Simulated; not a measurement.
# Cu4S8Tm4, PBE: a self-consistent calculation at fixed positions

Program: an electronic-structure code (development build), plane waves with its own PAW datasets. The cell is a slab in vacuum. It was generated, and needn't be a real material.

## Input

Lengths are in Å, energies in eV and positions fractional. Keys for the starting density, mixing and convergence are left out.

```yaml
crystal:
  lattice:
    - [3.872774, 0.0, 0.0]
    - [0.191203, 14.676603, 0.0]
    - [0.0, 0.0, 14.310826]
  atoms:
    - { symbol: Cu, position: [0.25843, 0.586933, 0.066496] }
    - { symbol: Cu, position: [0.766479, 0.998902, 0.106059] }
    - { symbol: Cu, position: [0.238716, 0.126836, 0.153698] }
    - { symbol: Cu, position: [0.75212, 0.538957, 0.192593] }
    - { symbol: S, position: [0.244818, 0.641303, 0.218539] }
    - { symbol: S, position: [0.768495, 0.076551, 0.247165] }
    - { symbol: S, position: [0.249451, 0.042621, 0.008762] }
    - { symbol: S, position: [0.740968, 0.482706, 0.042078] }
    - { symbol: S, position: [0.246135, 0.86594, 0.331945] }
    - { symbol: S, position: [0.752692, 0.842105, 0.106192] }
    - { symbol: S, position: [0.242818, 0.284596, 0.148767] }
    - { symbol: S, position: [0.735795, 0.442472, 0.316066] }
    - { symbol: Tm, position: [0.25001, 0.048036, 0.374123] }
    - { symbol: Tm, position: [0.746922, 0.761857, 0.267049] }
    - { symbol: Tm, position: [0.244643, 0.544411, 0.375273] }
    - { symbol: Tm, position: [0.746001, 0.267403, 0.270784] }
kpoints:
  mp_grid: { grid: [5, 2, 1], shift: [0.5, 0.0, 0.0] }
magnetization:
  spin_polarized: false
scf:
  occupations: { method: fermi_dirac }
  lower_state_search: "off"
hamiltonian:
  pseudopotentials: { kind: paw }
  xc: pbe
basis:
  ecutwfc: 420
```

## Result

- Free energy: -85371.8426 eV per cell, -5335.7402 eV per atom (its zero depends on the PAW datasets)
- Energy extrapolated to zero smearing: -85370.9373 eV per cell
- Valence electrons: 216
- k-points at the start of the run: 6
- Spin: not polarised

Electrons near each atom are the smooth valence density's integral over a sphere (radii in Å: Cu 1.40, S 1.32, Tm 1.40). The spheres may overlap, only waves up to 11 Å⁻¹ are summed, and the values aren't ionic charges.

| Atom | Electrons |
|---|---|
| Cu 1 | 18.28 |
| Cu 2 | 18.49 |
| Cu 3 | 18.54 |
| Cu 4 | 18.65 |
| S 5 | 5.50 |
| S 6 | 5.47 |
| S 7 | 5.09 |
| S 8 | 5.12 |
| S 9 | 5.34 |
| S 10 | 5.15 |
| S 11 | 5.31 |
| S 12 | 5.51 |
| Tm 13 | 20.87 |
| Tm 14 | 20.94 |
| Tm 15 | 20.98 |
| Tm 16 | 20.92 |

Long-wave Fourier components of the smooth valence density, as the integral over the cell of the density times exp(-iG·r), in electrons:

| h k l | d, Å | Re | Im |
|---|---|---|---|
| 0 1 0 | 14.677 | -1.55 | 1.74 |
| 0 0 1 | 14.311 | 28.0 | -161 |
| 0 1 1 | 10.246 | 1.67 | 3.68 |
| 0 1 -1 | 10.246 | 3.95 | -0.65 |
| 0 2 0 | 7.338 | 43.4 | -52.3 |
| 0 0 2 | 7.155 | -51.9 | -14.4 |
| 0 2 1 | 6.530 | -23.3 | -28.0 |
| 0 2 -1 | 6.530 | 44.4 | 0.39 |
| 0 1 2 | 6.432 | 2.02 | 0.12 |
| 0 1 -2 | 6.432 | 6.74 | 11.6 |
| 0 2 2 | 5.123 | 25.4 | -4.79 |
| 0 2 -2 | 5.123 | 54.3 | 0.43 |
| 0 3 0 | 4.892 | -10.5 | 11.6 |
| 0 0 3 | 4.770 | 15.4 | -18.0 |

This state isn't known to be the ground state. Spin polarisation was switched off, and a magnetic state may lie much lower.
